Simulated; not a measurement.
# Mg, PBE: a self-consistent calculation at fixed positions

Program: an electronic-structure code (development build), plane waves with its own PAW datasets. The system is an isolated atom, molecule or cluster in a periodic box.

## Input

Lengths are in Å, energies in eV and positions fractional. Keys for the starting density, mixing and convergence are left out.

```yaml
crystal:
  lattice:
    - [10.838235, 0.0, 0.0]
    - [0.0, 8.283655, 0.0]
    - [0.0, 0.0, 10.916817]
  atoms:
    - { symbol: Mg, position: [0.55633, 0.789225, 0.05849] }
kpoints:
  mp_grid: { grid: [1, 1, 1], shift: [0.0, 0.0, 0.0] }
magnetization:
  spin_polarized: false
scf:
  occupations: { method: cold, width: 0.1526 }
  lower_state_search: "off"
hamiltonian:
  pseudopotentials: { kind: paw }
  xc: pbe
basis:
  ecutwfc: 420
```

## Result

- Free energy: -1922.3245 eV per cell, -1922.3245 eV per atom (its zero depends on the PAW datasets)
- Energy extrapolated to zero smearing: -1922.3245 eV per cell
- Valence electrons: 10
- k-points at the start of the run: 1
- Spin: not polarised

Electrons near each atom are the smooth valence density's integral over a sphere (radii in Å: Mg 1.40). The spheres may overlap, only waves up to 11 Å⁻¹ are summed, and the values aren't ionic charges.

| Atom | Electrons |
|---|---|
| Mg 1 | 8.70 |

Long-wave Fourier components of the smooth valence density, as its integral over the cell times exp(-iG·r), in electrons:

| h k l | d, Å | Re | Im |
|---|---|---|---|
| 0 0 1 | 10.917 | 8.94 | -3.44 |
| 1 0 0 | 10.838 | -8.99 | 3.32 |
| 0 1 0 | 8.284 | 2.27 | 9.02 |
| 1 0 1 | 7.691 | -6.92 | 6.09 |
| 1 0 -1 | 7.691 | -9.22 | -0.12 |
| 0 1 1 | 6.599 | 5.18 | 7.35 |
| 0 1 -1 | 6.599 | -1.09 | 8.92 |
| 1 1 0 | 6.582 | -5.07 | -7.41 |
| 1 -1 0 | 6.582 | 0.96 | 8.93 |
| 1 1 1 | 5.636 | -7.17 | -4.93 |
| 1 1 -1 | 5.636 | -2.01 | -8.47 |
| 1 -1 1 | 5.636 | 3.98 | 7.74 |
| 1 -1 -1 | 5.636 | -2.24 | 8.41 |
| 0 0 2 | 5.458 | 6.41 | -5.80 |

This state isn't known to be the ground state.
